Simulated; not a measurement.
# P2Tl2O8, r2SCAN: a self-consistent calculation at fixed positions

Program: an electronic-structure code (development build), plane waves with its own PAW datasets. The cell is strained, with displaced atoms. It was generated, and needn't be a real material.

## Input

Lengths are in Å, energies in eV and positions fractional. Keys for the starting density, mixing and convergence are left out.

```yaml
crystal:
  lattice:
    - [2.70697, 4.058051, 0.037554]
    - [2.803782, -4.123257, -0.019831]
    - [-0.02323, -0.050658, -7.103295]
  atoms:
    - { symbol: P, position: [0.347788, 0.641706, 0.748125] }
    - { symbol: P, position: [0.649129, 0.36371, 0.256782] }
    - { symbol: Tl, position: [0.997338, 0.991197, 0.997662] }
    - { symbol: Tl, position: [0.000142, 0.006265, 0.499454] }
    - { symbol: O, position: [0.700277, 0.76983, 0.749732] }
    - { symbol: O, position: [0.299382, 0.244404, 0.245664] }
    - { symbol: O, position: [0.767124, 0.713136, 0.244385] }
    - { symbol: O, position: [0.240231, 0.294223, 0.746877] }
    - { symbol: O, position: [0.249108, 0.750777, 0.932904] }
    - { symbol: O, position: [0.754955, 0.249214, 0.43846] }
    - { symbol: O, position: [0.762998, 0.255752, 0.076796] }
    - { symbol: O, position: [0.236065, 0.754043, 0.572747] }
kpoints:
  mp_grid: { grid: [4, 4, 3], shift: [0.0, 0.5, 0.0] }
magnetization:
  spin_polarized: false
scf:
  occupations: { method: fermi_dirac }
  lower_state_search: "off"
hamiltonian:
  pseudopotentials: { kind: paw }
  xc: r2scan
basis:
  ecutwfc: 500
```

## Result

- Free energy: -28983.8500 eV per cell, -2415.3208 eV per atom (its zero depends on the PAW datasets)
- Energy extrapolated to zero smearing: -28983.8500 eV per cell
- Valence electrons: 84
- k-points at the start of the run: 24
- Spin: not polarised

Electrons near each atom are the smooth valence density's integral over a sphere (radii in Å: P 1.39, Tl 1.40, O 0.95). The spheres may overlap, only waves up to 11 Å⁻¹ are summed, and the values aren't ionic charges.

| Atom | Electrons |
|---|---|
| P 1 | 8.91 |
| P 2 | 8.76 |
| Tl 3 | 11.24 |
| Tl 4 | 11.30 |
| O 5 | 5.86 |
| O 6 | 5.86 |
| O 7 | 5.83 |
| O 8 | 5.83 |
| O 9 | 5.89 |
| O 10 | 5.91 |
| O 11 | 5.87 |
| O 12 | 5.93 |

Long-wave Fourier components of the smooth valence density, as the integral over the cell of the density times exp(-iG·r), in electrons:

| h k l | d, Å | Re | Im |
|---|---|---|---|
| 0 0 1 | 7.103 | -0.08 | 0.18 |
| 0 1 0 | 4.621 | 13.3 | 0.22 |
| 1 0 0 | 4.520 | 14.1 | 0.10 |
| 1 -1 0 | 4.090 | 14.7 | 0.19 |
| 0 1 1 | 3.877 | -12.7 | 1.78 |
| 0 1 -1 | 3.869 | 12.2 | 0.73 |
| 1 0 -1 | 3.837 | -12.8 | 0.10 |
| 1 0 1 | 3.790 | 12.4 | -0.23 |
| 1 -1 -1 | 3.566 | 10.7 | 0.01 |
| 0 0 2 | 3.551 | 4.77 | -1.28 |
| 1 -1 1 | 3.522 | -9.99 | -0.42 |
| 0 1 2 | 2.819 | 15.6 | 0.40 |
| 0 1 -2 | 2.812 | 16.3 | -0.38 |
| 1 0 -2 | 2.811 | 16.6 | 0.42 |

This state isn't known to be the ground state.
